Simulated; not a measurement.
# Be2, a composed functional: a self-consistent calculation at fixed positions

Program: an electronic-structure code (development build), plane waves with its own PAW datasets. The cell matches entry 9012014 of the Crystallography Open Database, at 1.013 times its volume per atom.

## Input

Lengths are in Å, energies in eV and positions fractional. Keys for the starting density, mixing and convergence are left out.

```yaml
crystal:
  lattice:
    - [2.30295944, 0.0, 0.0]
    - [-1.15147972, 1.99442193, 0.0]
    - [0.0, 0.0, 3.60829115]
  atoms:
    - { symbol: Be, position: [0.33333, 0.66667, 0.25] }
    - { symbol: Be, position: [0.66666, 0.33333, 0.75] }
kpoints:
  mp_grid: { grid: [9, 9, 5], shift: [0.0, 0.0, 0.5] }
magnetization:
  spin_polarized: false
scf:
  occupations: { method: fermi_dirac }
  lower_state_search: "off"
hamiltonian:
  pseudopotentials: { kind: paw }
  xc:
    exchange: { pbe: { weight: 1.0, kappa: 0.676, mu: 0.1782 } }
    correlation: pbe
basis:
  ecutwfc: 420
```

## Result

- Free energy: -182.7913 eV per cell, -91.3957 eV per atom (its zero depends on the PAW datasets)
- Energy extrapolated to zero smearing: -182.7891 eV per cell
- Valence electrons: 4
- k-points at the start of the run: 36
- Spin: not polarised

Electrons near each atom are the smooth valence density's integral over a sphere (radii in Å: Be 1.31). The spheres may overlap, only waves up to 11 Å⁻¹ are summed, and the values aren't ionic charges.

| Atom | Electrons |
|---|---|
| Be 1 | 2.29 |
| Be 2 | 2.29 |

Long-wave Fourier components of the smooth valence density, as its integral over the cell times exp(-iG·r), in electrons:

| h k l | d, Å | Re | Im |
|---|---|---|---|
| 1 0 0 | 1.994 | -0.09 | 0.00 |
| 1 -1 0 | 1.994 | -0.09 | 0.00 |
| 0 1 0 | 1.994 | -0.09 | 0.00 |
| 0 0 2 | 1.804 | 0.06 | 0.00 |
| 0 1 1 | 1.746 | -0.09 | 0.00 |
| 0 1 -1 | 1.746 | 0.09 | 0.00 |
| 1 0 1 | 1.746 | 0.09 | 0.00 |
| 1 0 -1 | 1.746 | -0.09 | 0.00 |
| 1 -1 1 | 1.746 | -0.09 | 0.00 |
| 1 -1 -1 | 1.746 | 0.09 | 0.00 |
| 0 1 2 | 1.338 | -0.04 | 0.00 |
| 0 1 -2 | 1.338 | -0.04 | 0.00 |
| 1 0 2 | 1.338 | -0.04 | 0.00 |
| 1 0 -2 | 1.338 | -0.04 | 0.00 |

This state isn't known to be the ground state.
